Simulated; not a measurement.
# Ni3Zr, a composed functional: a self-consistent calculation at fixed positions

Program: an electronic-structure code (development build), plane waves with its own PAW datasets. The cell is a known structure type with other elements put in, then strained and with its atoms displaced. It was generated, and needn't be a real material.

## Input

Lengths are in Å, energies in eV and positions fractional. Keys for the starting density, mixing and convergence are left out.

```yaml
crystal:
  lattice:
    - [3.522326, -0.046572, -0.020496]
    - [-0.046572, 3.609892, -0.000314]
    - [-0.020496, -0.000314, 3.565253]
  atoms:
    - { symbol: Ni, position: [0.001698, 0.509958, 0.497146], spin: 2.0 }
    - { symbol: Ni, position: [0.5177, 0.002123, 0.496845], spin: 2.0 }
    - { symbol: Ni, position: [0.504309, 0.508484, 0.004975], spin: 2.0 }
    - { symbol: Zr, position: [0.017457, 0.002534, 0.002438], spin: 0.0 }
kpoints:
  mp_grid: { grid: [3, 3, 3], shift: [0, 0, 0] }
magnetization:
  spin_polarized: true
scf:
  occupations: { method: fermi_dirac }
hamiltonian:
  pseudopotentials: { kind: paw }
  xc: { exchange: pbe, correlation: pbe, exx: { coeff: 0.237 } }
basis:
  ecutwfc: 420
```

## Result

The hybrid ran on the mesh above. Its free energy and density were then corrected to a 5×5×5 mesh, by adding the change that a PBE run showed between the two meshes.

- Free energy: -21700.4237 eV per cell, -5425.1059 eV per atom (its zero depends on the PAW datasets)
- Valence electrons: 66
- k-points at the start of the run: 14
- Spin: collinear
- Total spin moment of the cell: about -0.1 μB

Electrons near each atom are the smooth valence density's integral over a sphere (radii in Å: Ni 1.38, Zr 1.40). The spheres may overlap, only waves up to 11 Å⁻¹ are summed, and the values aren't ionic charges. The spin moments are the program's own, from other spheres that don't overlap.

| Atom | Electrons | Spin moment, μB |
|---|---|---|
| Ni 1 | 18.31 | -0.01 |
| Ni 2 | 18.33 | -0.01 |
| Ni 3 | 18.32 | -0.01 |
| Zr 4 | 10.66 | -0.01 |

Long-wave Fourier components of the smooth valence density, as its integral over the cell times exp(-iG·r), in electrons:

| h k l | d, Å | Re | Im |
|---|---|---|---|
| 0 1 0 | 3.609 | -7.60 | 1.41 |
| 0 0 1 | 3.565 | -7.65 | -1.13 |
| 1 0 0 | 3.521 | -7.62 | 1.10 |
| 1 -1 0 | 2.554 | -7.71 | 0.46 |
| 0 1 -1 | 2.537 | -7.77 | -0.31 |
| 0 1 1 | 2.536 | -7.71 | 0.27 |
| 1 0 -1 | 2.520 | -7.86 | -1.77 |
| 1 0 1 | 2.491 | -7.79 | -1.08 |
| 1 1 0 | 2.488 | -7.67 | 0.88 |
| 1 -1 -1 | 2.084 | 35.8 | -0.55 |
| 1 -1 1 | 2.068 | 35.6 | -0.50 |
| 1 1 -1 | 2.049 | 35.2 | -3.41 |
| 1 1 1 | 2.032 | 34.9 | -3.34 |
| 0 2 0 | 1.804 | 31.0 | -2.55 |

This state isn't known to be the ground state.
